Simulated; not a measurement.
# Ta2, PBE with spin-orbit coupling: a self-consistent calculation at fixed positions

Program: an electronic-structure code (development build), plane waves with its own PAW datasets. The cell is strained, with displaced atoms. It was generated, and needn't be a real material.

## Input

Lengths are in Å, energies in eV and positions fractional. Keys for the starting density, mixing and convergence are left out.

```yaml
crystal:
  lattice:
    - [0.026167, 3.351, 3.347767]
    - [1.688584, -1.713703, 1.72517]
    - [1.652386, 1.708687, -1.693987]
  atoms:
    - { symbol: Ta, position: [0.0053, 0.982538, 0.0147] }
    - { symbol: Ta, position: [0.486688, 0.489506, 0.492381] }
kpoints:
  mp_grid: { grid: [4, 6, 7], shift: [0.0, 0.5, 0.0] }
magnetization:
  noncollinear: true
  spin_orbit: true
scf:
  occupations: { method: gaussian, width: 0.0802 }
hamiltonian:
  pseudopotentials: { kind: paw_fr }
  xc: pbe
basis:
  ecutwfc: 420
```

## Result

- Free energy: -19909.5819 eV per cell, -9954.7910 eV per atom (its zero depends on the PAW datasets)
- Energy extrapolated to zero smearing: -19909.5778 eV per cell
- Valence electrons: 26
- k-points at the start of the run: 84
- Spin: spinor wavefunctions, with every site's spin moment under 0.01 μB

Electrons near each atom are the smooth valence density's integral over a sphere (radii in Å: Ta 1.40). The spheres may overlap, only waves up to 11 Å⁻¹ are summed, and the values aren't ionic charges.

| Atom | Electrons |
|---|---|
| Ta 1 | 11.23 |
| Ta 2 | 11.23 |

Long-wave Fourier components of the smooth valence density, as its integral over the cell times exp(-iG·r), in electrons:

| h k l | d, Å | Re | Im |
|---|---|---|---|
| 1 0 0 | 4.737 | 0.03 | -1.15 |
| 0 1 0 | 2.768 | -0.02 | 0.26 |
| 0 0 1 | 2.729 | -0.02 | -0.82 |
| 0 1 -1 | 2.419 | 9.56 | 1.06 |
| 1 1 0 | 2.399 | 9.49 | 1.08 |
| 1 -1 0 | 2.381 | 9.38 | -0.59 |
| 1 0 1 | 2.375 | 9.28 | 0.03 |
| 2 0 0 | 2.368 | 9.23 | 0.47 |
| 1 0 -1 | 2.355 | 9.21 | 0.44 |
| 1 -1 1 | 2.155 | -0.10 | -1.18 |
| 1 1 -1 | 2.153 | -0.03 | 0.25 |
| 2 1 0 | 1.807 | 0.07 | -0.50 |
| 2 0 1 | 1.797 | 0.03 | -1.00 |
| 2 -1 0 | 1.792 | -0.03 | -0.74 |

This state isn't known to be the ground state.
